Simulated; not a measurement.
# Mg3Pb3Li6, r2SCAN: a self-consistent calculation at fixed positions

Program: an electronic-structure code (development build), plane waves with its own PAW datasets. The cell is a slab in vacuum. It was generated, and needn't be a real material.

## Input

Lengths are in Å, energies in eV and positions fractional. Keys for the starting density, mixing and convergence are left out.

```yaml
crystal:
  lattice:
    - [4.891395, 0.0, 0.0]
    - [0.01814, 4.897943, 0.0]
    - [0.0, 0.0, 22.440744]
  atoms:
    - { symbol: Mg, position: [0.638028, 0.617731, 0.114116] }
    - { symbol: Mg, position: [0.111864, 0.121892, 0.268973] }
    - { symbol: Mg, position: [0.644102, 0.609462, 0.420885] }
    - { symbol: Pb, position: [0.121143, 0.130784, 0.116338] }
    - { symbol: Pb, position: [0.619615, 0.629019, 0.265999] }
    - { symbol: Pb, position: [0.132853, 0.12051, 0.421876] }
    - { symbol: Li, position: [0.124521, 0.607862, 0.03773] }
    - { symbol: Li, position: [0.619812, 0.123278, 0.194349] }
    - { symbol: Li, position: [0.111279, 0.625073, 0.352452] }
    - { symbol: Li, position: [0.618861, 0.087441, 0.036082] }
    - { symbol: Li, position: [0.139766, 0.582712, 0.193362] }
    - { symbol: Li, position: [0.622353, 0.124992, 0.344816] }
kpoints:
  mp_grid: { grid: [4, 4, 1], shift: [0.5, 0.0, 0.0] }
magnetization:
  spin_polarized: false
scf:
  occupations: { method: fermi_dirac }
  lower_state_search: "off"
hamiltonian:
  pseudopotentials: { kind: paw }
  xc: r2scan
basis:
  ecutwfc: 500
```

## Result

- Free energy: -42773.9990 eV per cell, -3564.4999 eV per atom (its zero depends on the PAW datasets)
- Energy extrapolated to zero smearing: -42773.9222 eV per cell
- Valence electrons: 90
- k-points at the start of the run: 8
- Spin: not polarised

Electrons near each atom are the smooth valence density's integral over a sphere (radii in Å: Mg 1.40, Pb 1.40, Li 1.40). The spheres may overlap, only waves up to 11 Å⁻¹ are summed, and the values aren't ionic charges.

| Atom | Electrons |
|---|---|
| Mg 1 | 8.77 |
| Mg 2 | 8.75 |
| Mg 3 | 8.67 |
| Pb 4 | 12.09 |
| Pb 5 | 12.09 |
| Pb 6 | 12.01 |
| Li 7 | 2.44 |
| Li 8 | 2.66 |
| Li 9 | 2.65 |
| Li 10 | 2.43 |
| Li 11 | 2.68 |
| Li 12 | 2.64 |

Long-wave Fourier components of the smooth valence density, as the integral over the cell of the density times exp(-iG·r), in electrons:

| h k l | d, Å | Re | Im |
|---|---|---|---|
| 0 0 1 | 22.441 | -1.38 | -62.3 |
| 0 0 2 | 11.220 | -8.14 | 0.35 |
| 0 0 3 | 7.480 | -2.86 | -21.3 |
| 0 0 4 | 5.610 | -9.57 | 2.93 |
| 0 1 0 | 4.898 | 1.01 | -2.67 |
| 1 0 0 | 4.891 | 2.87 | -0.68 |
| 0 1 1 | 4.785 | -1.33 | 0.44 |
| 0 1 -1 | 4.785 | 0.56 | 0.01 |
| 1 0 1 | 4.779 | 0.08 | -0.57 |
| 1 0 -1 | 4.779 | -0.91 | 1.33 |
| 0 1 2 | 4.489 | 1.39 | -2.30 |
| 0 1 -2 | 4.489 | 3.10 | -2.44 |
| 0 0 5 | 4.488 | -5.64 | -17.7 |
| 1 0 2 | 4.484 | 2.44 | -2.95 |

This state isn't known to be the ground state.
